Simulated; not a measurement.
# Pd4As4S4, PBE: a self-consistent calculation at fixed positions

Program: an electronic-structure code (development build), plane waves with its own PAW datasets. The cell is strained, with displaced atoms. It was generated, and needn't be a real material.

## Input

Lengths are in Å, energies in eV and positions fractional. Keys for the starting density, mixing and convergence are left out.

```yaml
crystal:
  lattice:
    - [5.929275, -0.000913, 0.091429]
    - [-0.000913, 6.004025, 0.230795]
    - [0.091429, 0.230795, 5.576266]
  atoms:
    - { symbol: Pd, position: [0.001013, 0.982198, 0.964503] }
    - { symbol: Pd, position: [0.504464, 0.024867, 0.503288] }
    - { symbol: Pd, position: [0.528676, 0.500994, 0.99619] }
    - { symbol: Pd, position: [0.03368, 0.481813, 0.563955] }
    - { symbol: As, position: [0.610858, 0.611985, 0.587265] }
    - { symbol: As, position: [0.90386, 0.427221, 0.133737] }
    - { symbol: As, position: [0.102587, 0.891954, 0.378036] }
    - { symbol: As, position: [0.403695, 0.180726, 0.879542] }
    - { symbol: S, position: [0.402159, 0.412585, 0.369144] }
    - { symbol: S, position: [0.115036, 0.604682, 0.913733] }
    - { symbol: S, position: [0.890571, 0.112082, 0.610238] }
    - { symbol: S, position: [0.576181, 0.900389, 0.082937] }
kpoints:
  mp_grid: { grid: [3, 3, 3], shift: [0.0, 0.5, 0.5] }
magnetization:
  spin_polarized: false
scf:
  occupations: { method: fermi_dirac }
  lower_state_search: "off"
hamiltonian:
  pseudopotentials: { kind: paw }
  xc: pbe
basis:
  ecutwfc: 420
```

## Result

- Free energy: -50924.4767 eV per cell, -4243.7064 eV per atom (its zero depends on the PAW datasets)
- Energy extrapolated to zero smearing: -50924.4046 eV per cell
- Valence electrons: 156
- k-points at the start of the run: 14
- Spin: not polarised

Electrons near each atom are the smooth valence density's integral over a sphere (radii in Å: Pd 1.40, As 1.40, S 1.32). The spheres may overlap, only waves up to 11 Å⁻¹ are summed, and the values aren't ionic charges.

| Atom | Electrons |
|---|---|
| Pd 1 | 17.57 |
| Pd 2 | 17.46 |
| Pd 3 | 17.93 |
| Pd 4 | 17.64 |
| As 5 | 14.29 |
| As 6 | 14.50 |
| As 7 | 14.11 |
| As 8 | 14.45 |
| S 9 | 5.68 |
| S 10 | 5.92 |
| S 11 | 5.67 |
| S 12 | 5.43 |

Long-wave Fourier components of the smooth valence density, as its integral over the cell times exp(-iG·r), in electrons:

| h k l | d, Å | Re | Im |
|---|---|---|---|
| 0 1 0 | 5.989 | -6.55 | -3.26 |
| 1 0 0 | 5.927 | -0.49 | -0.29 |
| 0 0 1 | 5.561 | -0.18 | 6.95 |
| 0 1 1 | 4.248 | 1.23 | -11.7 |
| 1 -1 0 | 4.218 | 4.47 | -18.6 |
| 1 1 0 | 4.208 | -1.37 | -6.17 |
| 1 0 1 | 4.122 | 1.94 | -7.99 |
| 1 0 -1 | 3.993 | 0.13 | 12.0 |
| 0 1 -1 | 3.922 | -8.51 | -9.59 |
| 1 1 1 | 3.490 | 17.8 | -6.57 |
| 1 -1 -1 | 3.416 | 28.1 | -15.3 |
| 1 -1 1 | 3.308 | 22.1 | 1.42 |
| 1 1 -1 | 3.236 | 27.6 | 10.9 |
| 0 2 0 | 2.995 | 51.8 | 1.43 |

This state isn't known to be the ground state.
